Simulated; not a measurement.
# Pd4As4S4, a composed functional: a self-consistent calculation at fixed positions

Program: an electronic-structure code (development build), plane waves with its own PAW datasets. The cell matches entry 9012262 of the Crystallography Open Database, at 0.978 times its volume per atom.

## Input

Lengths are in Å, energies in eV and positions fractional. Keys for the starting density, mixing and convergence are left out.

```yaml
crystal:
  lattice:
    - [5.906415, 0.0, 0.0]
    - [0.0, 5.906415, 0.0]
    - [0.0, 0.0, 5.906415]
  atoms:
    - { symbol: Pd, position: [0.9997, 0.9997, 0.9997] }
    - { symbol: Pd, position: [0.5003, 0.0003, 0.4997] }
    - { symbol: Pd, position: [0.4997, 0.5003, 0.0003] }
    - { symbol: Pd, position: [0.0003, 0.4997, 0.5003] }
    - { symbol: As, position: [0.6129, 0.6129, 0.6129] }
    - { symbol: As, position: [0.8871, 0.3871, 0.1129] }
    - { symbol: As, position: [0.1129, 0.8871, 0.3871] }
    - { symbol: As, position: [0.3871, 0.1129, 0.8871] }
    - { symbol: S, position: [0.3919, 0.3919, 0.3919] }
    - { symbol: S, position: [0.1081, 0.6081, 0.8919] }
    - { symbol: S, position: [0.8919, 0.1081, 0.6081] }
    - { symbol: S, position: [0.6081, 0.8919, 0.1081] }
kpoints:
  mp_grid: { grid: [3, 3, 3], shift: [0.5, 0.5, 0.5] }
magnetization:
  spin_polarized: false
scf:
  occupations: { method: fermi_dirac }
  lower_state_search: "off"
hamiltonian:
  pseudopotentials: { kind: paw }
  xc: { exchange: { b88: 0.26, pbe: 0.74 }, correlation: pbe }
total_charge: -2
basis:
  ecutwfc: 420
```

## Result

- Free energy: -50934.1617 eV per cell, -4244.5135 eV per atom (its zero depends on the PAW datasets)
- Energy extrapolated to zero smearing: -50934.1080 eV per cell
- Valence electrons: 158
- k-points at the start of the run: 4
- Spin: not polarised

Electrons near each atom are the smooth valence density's integral over a sphere (radii in Å: Pd 1.40, As 1.40, S 1.32). The spheres may overlap, only waves up to 11 Å⁻¹ are summed, and the values aren't ionic charges.

| Atom | Electrons |
|---|---|
| Pd 1 | 17.65 |
| Pd 2 | 17.65 |
| Pd 3 | 17.65 |
| Pd 4 | 17.65 |
| As 5 | 14.34 |
| As 6 | 14.34 |
| As 7 | 14.34 |
| As 8 | 14.34 |
| S 9 | 5.55 |
| S 10 | 5.55 |
| S 11 | 5.55 |
| S 12 | 5.55 |

Long-wave Fourier components of the smooth valence density, as its integral over the cell times exp(-iG·r), in electrons:

| h k l | d, Å | Re | Im |
|---|---|---|---|
| 0 1 1 | 4.176 | 0.00 | -15.9 |
| 0 1 -1 | 4.176 | 0.00 | -15.9 |
| 1 0 1 | 4.176 | 0.00 | -15.9 |
| 1 0 -1 | 4.176 | 0.00 | 15.9 |
| 1 1 0 | 4.176 | 0.00 | -15.9 |
| 1 -1 0 | 4.176 | 0.00 | -15.9 |
| 1 1 1 | 3.410 | 26.3 | -8.85 |
| 1 1 -1 | 3.410 | 26.3 | 8.85 |
| 1 -1 1 | 3.410 | 26.3 | 8.85 |
| 1 -1 -1 | 3.410 | 26.3 | -8.85 |
| 0 0 2 | 2.953 | 54.2 | 0.00 |
| 0 2 0 | 2.953 | 54.2 | 0.00 |
| 2 0 0 | 2.953 | 54.2 | 0.00 |
| 0 1 2 | 2.641 | 0.00 | 21.3 |

This state isn't known to be the ground state.
